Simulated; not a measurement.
# Hg3CdNd4, PBE: a self-consistent calculation at fixed positions

Program: an electronic-structure code (development build), plane waves with its own PAW datasets. The cell is a crystal's, with a point defect. It was generated, and needn't be a real material.

## Input

Lengths are in Å, energies in eV and positions fractional. Keys for the starting density, mixing and convergence are left out.

```yaml
crystal:
  lattice:
    - [3.647171, 3.946593, -3.494596]
    - [-3.624308, 4.051372, 3.622238]
    - [3.755738, 0.075253, 3.678415]
  atoms:
    - { symbol: Hg, position: [0.009277, 0.98653, 0.032245] }
    - { symbol: Hg, position: [0.487214, 0.488938, 0.001432] }
    - { symbol: Hg, position: [0.730643, 0.256765, 0.495912] }
    - { symbol: Cd, position: [0.246157, 0.74858, 0.499989] }
    - { symbol: Nd, position: [0.2331, 0.220731, 0.486335] }
    - { symbol: Nd, position: [0.759287, 0.739961, 0.513933] }
    - { symbol: Nd, position: [0.507785, 0.009509, 0.007029] }
    - { symbol: Nd, position: [0.014468, 0.5054, 0.997022] }
kpoints:
  mp_grid: { grid: [3, 3, 4], shift: [0.5, 0.5, 0.5] }
magnetization:
  spin_polarized: false
scf:
  occupations: { method: fermi_dirac }
  lower_state_search: "off"
hamiltonian:
  pseudopotentials: { kind: paw }
  xc: pbe
basis:
  ecutwfc: 420
```

## Result

- Free energy: -79015.2876 eV per cell, -9876.9109 eV per atom (its zero depends on the PAW datasets)
- Energy extrapolated to zero smearing: -79014.0217 eV per cell
- Valence electrons: 136
- k-points at the start of the run: 18
- Spin: not polarised

Electrons near each atom are the smooth valence density's integral over a sphere (radii in Å: Hg 1.40, Cd 1.40, Nd 1.40). The spheres may overlap, only waves up to 11 Å⁻¹ are summed, and the values aren't ionic charges.

| Atom | Electrons |
|---|---|
| Hg 1 | 18.72 |
| Hg 2 | 18.68 |
| Hg 3 | 18.69 |
| Cd 4 | 18.87 |
| Nd 5 | 11.56 |
| Nd 6 | 11.54 |
| Nd 7 | 11.54 |
| Nd 8 | 11.55 |

Long-wave Fourier components of the smooth valence density, as its integral over the cell times exp(-iG·r), in electrons:

| h k l | d, Å | Re | Im |
|---|---|---|---|
| 0 1 0 | 6.347 | 0.42 | 0.43 |
| 1 0 0 | 6.225 | 0.15 | -3.32 |
| 0 0 1 | 5.254 | -0.67 | -4.27 |
| 1 -1 0 | 5.085 | -0.45 | -6.83 |
| 1 0 1 | 4.086 | -1.63 | -4.19 |
| 0 1 1 | 4.065 | -2.35 | -4.45 |
| 0 1 -1 | 4.030 | 1.10 | 2.89 |
| 1 1 0 | 3.997 | 26.5 | 3.90 |
| 1 0 -1 | 3.948 | 1.00 | 0.60 |
| 1 -1 1 | 3.694 | 25.2 | 0.31 |
| 1 -1 -1 | 3.615 | 26.1 | 5.13 |
| 1 1 1 | 3.225 | -1.52 | 1.60 |
| 0 2 0 | 3.174 | -0.68 | 0.14 |
| 1 -2 0 | 3.144 | 2.79 | -1.77 |

This state isn't known to be the ground state.
